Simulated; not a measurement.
# RhCe2In8, PBE: a self-consistent calculation at fixed positions

Program: an electronic-structure code (development build), plane waves with its own PAW datasets. The cell is strained, with displaced atoms. It was generated, and needn't be a real material.

## Input

Lengths are in Å, energies in eV and positions fractional. Keys for the starting density, mixing and convergence are left out.

```yaml
crystal:
  lattice:
    - [4.537463, -0.006022, 0.003251]
    - [-0.006022, 4.589254, -0.021991]
    - [0.008532, -0.057708, 11.983724]
  atoms:
    - { symbol: Rh, position: [0.997612, 0.972843, 0.011469] }
    - { symbol: Ce, position: [0.034353, 0.981211, 0.305671] }
    - { symbol: Ce, position: [0.990523, 0.032048, 0.6958] }
    - { symbol: In, position: [0.495092, 0.014773, 0.498383] }
    - { symbol: In, position: [0.995847, 0.473455, 0.500416] }
    - { symbol: In, position: [0.532761, 0.033851, 0.132615] }
    - { symbol: In, position: [0.992495, 0.573455, 0.103966] }
    - { symbol: In, position: [0.519877, 0.040388, 0.892688] }
    - { symbol: In, position: [0.017189, 0.483325, 0.877899] }
    - { symbol: In, position: [0.531247, 0.498417, 0.298562] }
    - { symbol: In, position: [0.475002, 0.527685, 0.709383] }
kpoints:
  mp_grid: { grid: [4, 4, 2], shift: [0.5, 0.0, 0.5] }
magnetization:
  spin_polarized: false
scf:
  occupations: { method: fermi_dirac }
  lower_state_search: "off"
hamiltonian:
  pseudopotentials: { kind: paw }
  xc: pbe
basis:
  ecutwfc: 420
```

## Result

- Free energy: -64338.5753 eV per cell, -5848.9614 eV per atom (its zero depends on the PAW datasets)
- Energy extrapolated to zero smearing: -64338.3579 eV per cell
- Valence electrons: 145
- k-points at the start of the run: 16
- Spin: not polarised

Electrons near each atom are the smooth valence density's integral over a sphere (radii in Å: Rh 1.40, Ce 1.40, In 1.40). The spheres may overlap, only waves up to 11 Å⁻¹ are summed, and the values aren't ionic charges.

| Atom | Electrons |
|---|---|
| Rh 1 | 16.75 |
| Ce 2 | 9.46 |
| Ce 3 | 9.44 |
| In 4 | 11.51 |
| In 5 | 11.51 |
| In 6 | 11.69 |
| In 7 | 12.00 |
| In 8 | 11.61 |
| In 9 | 11.66 |
| In 10 | 11.56 |
| In 11 | 11.55 |

Long-wave Fourier components of the smooth valence density, as its integral over the cell times exp(-iG·r), in electrons:

| h k l | d, Å | Re | Im |
|---|---|---|---|
| 0 0 1 | 11.983 | 14.0 | -1.45 |
| 0 0 2 | 5.992 | 8.76 | -0.78 |
| 0 1 0 | 4.589 | 9.73 | -0.42 |
| 1 0 0 | 4.537 | 9.57 | 2.02 |
| 0 1 -1 | 4.299 | 9.61 | 7.79 |
| 0 1 1 | 4.272 | 17.5 | 0.32 |
| 1 0 1 | 4.245 | 17.7 | 3.27 |
| 1 0 -1 | 4.242 | 11.5 | 1.39 |
| 0 0 3 | 3.994 | -1.68 | -3.07 |
| 0 1 -2 | 3.660 | 11.6 | 3.31 |
| 0 1 2 | 3.627 | 21.3 | -3.93 |
| 1 0 2 | 3.620 | 20.7 | -1.58 |
| 1 0 -2 | 3.615 | 17.7 | 3.18 |
| 1 -1 0 | 3.231 | -10.4 | -4.31 |

This state isn't known to be the ground state.
